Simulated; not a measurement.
# Ba2Zn2P2F2, PBE: a self-consistent calculation at fixed positions

Program: an electronic-structure code (development build), plane waves with its own PAW datasets. The cell is disordered. It was generated, and needn't be a real material.

## Input

Lengths are in Å, energies in eV and positions fractional. Keys for the starting density, mixing and convergence are left out.

```yaml
crystal:
  lattice:
    - [5.206322, 0.365538, 0.331572]
    - [0.267297, 6.177381, -0.263389]
    - [0.471892, 0.805379, 5.62237]
  atoms:
    - { symbol: Ba, position: [0.290884, 0.551977, 0.237485] }
    - { symbol: Ba, position: [0.813768, 0.922055, 0.915475] }
    - { symbol: Zn, position: [0.581687, 0.539878, 0.696529] }
    - { symbol: Zn, position: [0.7107, 0.207293, 0.437363] }
    - { symbol: P, position: [0.146329, 0.038519, 0.28589] }
    - { symbol: P, position: [0.284511, 0.19927, 0.895515] }
    - { symbol: F, position: [0.295295, 0.171558, 0.542333] }
    - { symbol: F, position: [0.302483, 0.851863, 0.573107] }
kpoints:
  mp_grid: { grid: [4, 3, 3], shift: [0.5, 0.5, 0.5] }
magnetization:
  spin_polarized: false
scf:
  occupations: { method: fermi_dirac }
  lower_state_search: "off"
hamiltonian:
  pseudopotentials: { kind: paw }
  xc: pbe
basis:
  ecutwfc: 420
```

## Result

- Free energy: -21664.1910 eV per cell, -2708.0239 eV per atom (its zero depends on the PAW datasets)
- Energy extrapolated to zero smearing: -21664.1252 eV per cell
- Valence electrons: 68
- k-points at the start of the run: 18
- Spin: not polarised

Electrons near each atom are the smooth valence density's integral over a sphere (radii in Å: Ba 1.40, Zn 1.40, P 1.39, F 0.96). The spheres may overlap, only waves up to 11 Å⁻¹ are summed, and the values aren't ionic charges.

| Atom | Electrons |
|---|---|
| Ba 1 | 7.45 |
| Ba 2 | 7.41 |
| Zn 3 | 11.10 |
| Zn 4 | 11.20 |
| P 5 | 4.56 |
| P 6 | 4.48 |
| F 7 | 6.73 |
| F 8 | 6.67 |

Long-wave Fourier components of the smooth valence density, as its integral over the cell times exp(-iG·r), in electrons:

| h k l | d, Å | Re | Im |
|---|---|---|---|
| 0 1 0 | 6.128 | 3.95 | -7.18 |
| 0 0 1 | 5.609 | -16.6 | 5.86 |
| 1 0 0 | 5.143 | -13.3 | -3.71 |
| 0 1 1 | 4.330 | -6.63 | 6.76 |
| 1 1 0 | 4.139 | 13.9 | -1.53 |
| 1 0 1 | 4.099 | 4.21 | -5.68 |
| 0 1 -1 | 3.969 | 3.68 | 11.0 |
| 1 -1 0 | 3.766 | 5.86 | -3.42 |
| 1 1 1 | 3.651 | 0.27 | 5.84 |
| 1 0 -1 | 3.543 | 12.5 | 10.1 |
| 1 -1 1 | 3.206 | 15.8 | 18.9 |
| 1 1 -1 | 3.082 | -17.7 | 7.95 |
| 0 2 0 | 3.064 | 0.52 | -8.54 |
| 1 -1 -1 | 3.053 | 3.71 | -3.45 |

This state isn't known to be the ground state.
